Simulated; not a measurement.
# Ga4Cl4Te4, PBE: a self-consistent calculation at fixed positions

Program: an electronic-structure code (development build), plane waves with its own PAW datasets. The cell is a slab in vacuum. It was generated, and needn't be a real material.

## Input

Lengths are in Å, energies in eV and positions fractional. Keys for the starting density, mixing and convergence are left out.

```yaml
crystal:
  lattice:
    - [7.388188, 0.0, 0.0]
    - [0.006876, 14.962159, 0.0]
    - [0.0, 0.0, 19.38791898]
  atoms:
    - { symbol: Ga, position: [0.846683, 0.688596, 0.49306633] }
    - { symbol: Ga, position: [0.828639, 0.311672, 0.48370452] }
    - { symbol: Ga, position: [0.353418, 0.797625, 0.50705488] }
    - { symbol: Ga, position: [0.305698, 0.200585, 0.50037205] }
    - { symbol: Cl, position: [0.00327, 0.584364, 0.55976843] }
    - { symbol: Cl, position: [0.656094, 0.451878, 0.43841735] }
    - { symbol: Cl, position: [0.514885, 0.923812, 0.56158265] }
    - { symbol: Cl, position: [0.149759, 0.069645, 0.43917996] }
    - { symbol: Te, position: [0.998708, 0.838447, 0.55002952] }
    - { symbol: Te, position: [0.659473, 0.146717, 0.4598059] }
    - { symbol: Te, position: [0.48409, 0.647673, 0.54659131] }
    - { symbol: Te, position: [0.149975, 0.35505, 0.44214568] }
kpoints:
  mp_grid: { grid: [3, 2, 1], shift: [0.5, 0.5, 0.0] }
magnetization:
  spin_polarized: false
scf:
  occupations: { method: cold, width: 0.0174 }
  lower_state_search: "off"
hamiltonian:
  pseudopotentials: { kind: paw }
  xc: pbe
efield:
  axis: 3
  dipole_correction: true
basis:
  ecutwfc: 420
```

## Result

- Free energy: -47371.8339 eV per cell, -3947.6528 eV per atom (its zero depends on the PAW datasets)
- Energy extrapolated to zero smearing: -47371.8339 eV per cell
- Valence electrons: 144
- k-points at the start of the run: 3
- Spin: not polarised

Electrons near each atom are the smooth valence density's integral over a sphere (radii in Å: Ga 1.40, Cl 1.28, Te 1.40). The spheres may overlap, only waves up to 11 Å⁻¹ are summed, and the values aren't ionic charges.

| Atom | Electrons |
|---|---|
| Ga 1 | 11.68 |
| Ga 2 | 11.66 |
| Ga 3 | 11.72 |
| Ga 4 | 11.57 |
| Cl 5 | 6.15 |
| Cl 6 | 6.09 |
| Cl 7 | 6.11 |
| Cl 8 | 6.08 |
| Te 9 | 13.94 |
| Te 10 | 13.89 |
| Te 11 | 13.98 |
| Te 12 | 13.98 |

Long-wave Fourier components of the smooth valence density, as its integral over the cell times exp(-iG·r), in electrons:

| h k l | d, Å | Re | Im |
|---|---|---|---|
| 0 0 1 | 19.388 | -137 | -1.43 |
| 0 1 0 | 14.962 | -3.34 | 2.77 |
| 0 1 1 | 11.845 | -17.6 | -0.66 |
| 0 1 -1 | 11.845 | 23.5 | -4.69 |
| 0 0 2 | 9.694 | 117 | 2.60 |
| 0 1 2 | 8.136 | 35.3 | -1.11 |
| 0 1 -2 | 8.136 | -39.2 | 5.91 |
| 0 2 0 | 7.481 | -38.3 | -2.64 |
| 1 0 0 | 7.388 | 2.14 | -0.61 |
| 0 2 1 | 6.979 | 39.5 | 1.96 |
| 0 2 -1 | 6.979 | 36.9 | 4.14 |
| 1 0 1 | 6.904 | -0.66 | -1.74 |
| 1 0 -1 | 6.904 | -2.79 | 2.34 |
| 1 1 0 | 6.626 | -6.10 | -9.26 |

This state isn't known to be the ground state.
